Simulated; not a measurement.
# Na4N8Co2Sb2, PBE: a self-consistent calculation at fixed positions

Program: an electronic-structure code (development build), plane waves with its own PAW datasets. The cell is a slab in vacuum. It was generated, and needn't be a real material.

## Input

Lengths are in Å, energies in eV and positions fractional. Keys for the starting density, mixing and convergence are left out.

```yaml
crystal:
  lattice:
    - [7.942523, 0.0, 0.0]
    - [-3.62959, 8.453642, 0.0]
    - [0.0, 0.0, 20.20490982]
  atoms:
    - { symbol: Na, position: [0.765317, 0.214057, 0.44867728] }
    - { symbol: Na, position: [0.537898, 0.631075, 0.51504409] }
    - { symbol: "N", position: [0.879341, 0.089443, 0.52883073] }
    - { symbol: "N", position: [0.721145, 0.538354, 0.56975541] }
    - { symbol: "N", position: [0.952794, 0.49269, 0.46341571] }
    - { symbol: "N", position: [0.509617, 0.845689, 0.57902353] }
    - { symbol: "N", position: [0.037961, 0.804035, 0.52682126] }
    - { symbol: "N", position: [0.306581, 0.396081, 0.4559488] }
    - { symbol: Na, position: [0.128383, 0.316668, 0.55967999] }
    - { symbol: Na, position: [0.32588, 0.876953, 0.49672782] }
    - { symbol: Co, position: [0.919962, 0.924784, 0.47319395] }
    - { symbol: Co, position: [0.541691, 0.303339, 0.57931017] }
    - { symbol: "N", position: [0.725599, 0.770073, 0.42068983] }
    - { symbol: "N", position: [0.465808, 0.18292, 0.49605624] }
    - { symbol: Sb, position: [0.356386, 0.232972, 0.43078981] }
    - { symbol: Sb, position: [0.943405, 0.594844, 0.5394537] }
kpoints:
  mp_grid: { grid: [3, 2, 1], shift: [0.0, 0.0, 0.0] }
magnetization:
  spin_polarized: false
scf:
  occupations: { method: fermi_dirac, width: 0.0858 }
  lower_state_search: "off"
hamiltonian:
  pseudopotentials: { kind: paw }
  xc: pbe
efield:
  axis: 3
  dipole_correction: true
  amplitude: -0.213
basis:
  ecutwfc: 420
```

## Result

- Free energy: -32210.5237 eV per cell, -2013.1577 eV per atom (its zero depends on the PAW datasets)
- Energy extrapolated to zero smearing: -32210.1996 eV per cell
- Valence electrons: 140
- k-points at the start of the run: 4
- Spin: not polarised

Electrons near each atom are the smooth valence density's integral over a sphere (radii in Å: Na 1.40, N 1.02, Co 1.39, Sb 1.40). The spheres may overlap, only waves up to 11 Å⁻¹ are summed, and the values aren't ionic charges.

| Atom | Electrons |
|---|---|
| Na 1 | 8.29 |
| Na 2 | 8.39 |
| N 3 | 4.37 |
| N 4 | 4.92 |
| N 5 | 4.69 |
| N 6 | 4.21 |
| N 7 | 4.89 |
| N 8 | 4.79 |
| Na 9 | 8.25 |
| Na 10 | 8.39 |
| Co 11 | 16.50 |
| Co 12 | 16.22 |
| N 13 | 4.31 |
| N 14 | 4.97 |
| Sb 15 | 14.18 |
| Sb 16 | 14.59 |

Long-wave Fourier components of the smooth valence density, as its integral over the cell times exp(-iG·r), in electrons:

| h k l | d, Å | Re | Im |
|---|---|---|---|
| 0 0 1 | 20.205 | -131 | 5.01 |
| 0 0 2 | 10.102 | 107 | -8.46 |
| 0 1 0 | 8.454 | -4.40 | -13.1 |
| 0 1 1 | 7.799 | 2.56 | 2.10 |
| 0 1 -1 | 7.799 | 4.02 | 18.9 |
| 1 0 0 | 7.298 | -2.60 | 10.7 |
| 1 -1 0 | 7.075 | 17.4 | -25.5 |
| 1 0 1 | 6.864 | -2.77 | -13.3 |
| 1 0 -1 | 6.864 | 3.54 | -6.31 |
| 0 0 3 | 6.735 | -74.1 | 9.29 |
| 1 -1 1 | 6.677 | -11.1 | 17.4 |
| 1 -1 -1 | 6.677 | -20.6 | 28.9 |
| 0 1 2 | 6.483 | 1.56 | 11.9 |
| 0 1 -2 | 6.483 | -2.06 | -18.7 |

This state isn't known to be the ground state.
